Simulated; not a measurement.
# Ce2Al2F10, PBE: a self-consistent calculation at fixed positions

Program: an electronic-structure code (development build), plane waves with its own PAW datasets. The cell is a known structure type with other elements put in, at an estimated volume. It was generated, and needn't be a real material.

## Input

Lengths are in Å, energies in eV and positions fractional. Keys for the starting density, mixing and convergence are left out.

```yaml
crystal:
  lattice:
    - [4.475616, 3.245233, 0.0]
    - [4.475616, -3.245233, 0.0]
    - [3.195884, 0.0, -6.841128]
  atoms:
    - { symbol: Ce, position: [0.5424, 0.4576, 0.75] }
    - { symbol: Ce, position: [0.4576, 0.5424, 0.25] }
    - { symbol: Al, position: [0.0, 0.0, 0.0] }
    - { symbol: Al, position: [0.0, 0.0, 0.5] }
    - { symbol: F, position: [0.9422, 0.0578, 0.75] }
    - { symbol: F, position: [0.0578, 0.9422, 0.25] }
    - { symbol: F, position: [0.7283, 0.2945, 0.0263] }
    - { symbol: F, position: [0.7055, 0.2717, 0.4737] }
    - { symbol: F, position: [0.2717, 0.7055, 0.9737] }
    - { symbol: F, position: [0.2945, 0.7283, 0.5263] }
    - { symbol: F, position: [0.7611, 0.7967, 0.113] }
    - { symbol: F, position: [0.2033, 0.2389, 0.387] }
    - { symbol: F, position: [0.2389, 0.2033, 0.887] }
    - { symbol: F, position: [0.7967, 0.7611, 0.613] }
kpoints:
  mp_grid: { grid: [4, 4, 3], shift: [0.0, 0.0, 0.5] }
magnetization:
  spin_polarized: false
scf:
  occupations: { method: fermi_dirac }
  lower_state_search: "off"
hamiltonian:
  pseudopotentials: { kind: paw }
  xc: pbe
basis:
  ecutwfc: 420
```

## Result

- Free energy: -22327.7099 eV per cell, -1594.8364 eV per atom (its zero depends on the PAW datasets)
- Energy extrapolated to zero smearing: -22327.2563 eV per cell
- Valence electrons: 100
- k-points at the start of the run: 17
- Spin: not polarised

Electrons near each atom are the smooth valence density's integral over a sphere (radii in Å: Ce 1.40, Al 1.40, F 0.96). The spheres may overlap, only waves up to 11 Å⁻¹ are summed, and the values aren't ionic charges.

| Atom | Electrons |
|---|---|
| Ce 1 | 9.52 |
| Ce 2 | 9.52 |
| Al 3 | 3.98 |
| Al 4 | 3.98 |
| F 5 | 6.78 |
| F 6 | 6.78 |
| F 7 | 6.79 |
| F 8 | 6.79 |
| F 9 | 6.79 |
| F 10 | 6.79 |
| F 11 | 6.78 |
| F 12 | 6.78 |
| F 13 | 6.78 |
| F 14 | 6.78 |

Long-wave Fourier components of the smooth valence density, as its integral over the cell times exp(-iG·r), in electrons:

| h k l | d, Å | Re | Im |
|---|---|---|---|
| 0 1 0 | 5.067 | -1.61 | 0.00 |
| 1 0 0 | 5.067 | -1.61 | 0.00 |
| 0 1 1 | 4.711 | 4.58 | 0.00 |
| 1 0 1 | 4.711 | -4.58 | 0.00 |
| 1 1 0 | 4.055 | 29.1 | 0.00 |
| 0 1 -1 | 3.638 | -3.01 | 0.00 |
| 1 0 -1 | 3.638 | 3.01 | 0.00 |
| 1 1 2 | 3.425 | 3.82 | 0.00 |
| 0 0 2 | 3.421 | 3.73 | 0.00 |
| 1 0 2 | 3.264 | 19.2 | 0.00 |
| 0 1 2 | 3.264 | 19.2 | 0.00 |
| 1 -1 0 | 3.245 | 20.2 | 0.00 |
| 1 -1 1 | 2.932 | -0.78 | 0.00 |
| 1 -1 -1 | 2.932 | 0.78 | 0.00 |

This state isn't known to be the ground state.
